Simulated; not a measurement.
# Li4As5K, a composed functional: a self-consistent calculation at fixed positions

Program: an electronic-structure code (development build), plane waves with its own PAW datasets. The system is an isolated atom, molecule or cluster in a periodic box.

## Input

Lengths are in Å, energies in eV and positions fractional. Keys for the starting density, mixing and convergence are left out.

```yaml
crystal:
  lattice:
    - [16.936322, 0.0, 0.0]
    - [0.0, 16.068039, 0.0]
    - [0.0, 0.0, 16.016134]
  atoms:
    - { symbol: Li, position: [0.643640391, 0.596545223, 0.581145589] }
    - { symbol: As, position: [0.602991844, 0.669591955, 0.44775163] }
    - { symbol: As, position: [0.523517738, 0.56042572, 0.668521167] }
    - { symbol: Li, position: [0.686531143, 0.54116168, 0.419322868] }
    - { symbol: Li, position: [0.646817868, 0.372991685, 0.468123414] }
    - { symbol: K, position: [0.498116886, 0.51234257, 0.476251903] }
    - { symbol: As, position: [0.611869406, 0.438610839, 0.331478833] }
    - { symbol: As, position: [0.313468857, 0.541220433, 0.406424564] }
    - { symbol: Li, position: [0.602493998, 0.433592112, 0.634674758] }
    - { symbol: As, position: [0.526804943, 0.330408045, 0.548103129] }
kpoints:
  mp_grid: { grid: [1, 1, 1], shift: [0, 0, 0] }
magnetization:
  spin_polarized: false
scf:
  occupations: { method: fermi_dirac, width: 0.0103 }
hamiltonian:
  pseudopotentials: { kind: paw }
  xc:
    exchange: pbe
    correlation: pbe
    exx: { coeff: 0.409, omega: 0.156 }
basis:
  ecutwfc: 420
```

## Result

- Free energy: -26634.7556 eV per cell, -2663.4756 eV per atom (its zero depends on the PAW datasets)
- Valence electrons: 96
- k-points at the start of the run: 1
- Spin: not polarised

Electrons near each atom are the smooth valence density's integral over a sphere (radii in Å: Li 1.40, As 1.40, K 1.40). The spheres may overlap, only waves up to 11 Å⁻¹ are summed, and the values aren't ionic charges.

| Atom | Electrons |
|---|---|
| Li 1 | 2.67 |
| As 2 | 13.64 |
| As 3 | 13.64 |
| Li 4 | 2.66 |
| Li 5 | 2.69 |
| K 6 | 7.89 |
| As 7 | 13.64 |
| As 8 | 13.48 |
| Li 9 | 2.69 |
| As 10 | 13.64 |

Long-wave Fourier components of the smooth valence density, as its integral over the cell times exp(-iG·r), in electrons:

| h k l | d, Å | Re | Im |
|---|---|---|---|
| 1 0 0 | 16.936 | -74.1 | 18.0 |
| 0 1 0 | 16.068 | -74.4 | 3.59 |
| 0 0 1 | 16.016 | -73.2 | -8.45 |
| 1 1 0 | 11.657 | 57.0 | -10.3 |
| 1 -1 0 | 11.657 | 55.1 | -10.2 |
| 1 0 1 | 11.637 | 56.6 | -12.9 |
| 1 0 -1 | 11.637 | 55.6 | -11.7 |
| 0 1 1 | 11.343 | 55.2 | 5.03 |
| 0 1 -1 | 11.343 | 53.9 | -10.9 |
| 1 1 1 | 9.425 | -38.7 | 2.40 |
| 1 1 -1 | 9.425 | -40.7 | 7.42 |
| 1 -1 1 | 9.425 | -40.8 | 8.96 |
| 1 -1 -1 | 9.425 | -41.6 | 3.33 |
| 2 0 0 | 8.468 | 29.4 | -35.9 |

This state isn't known to be the ground state.
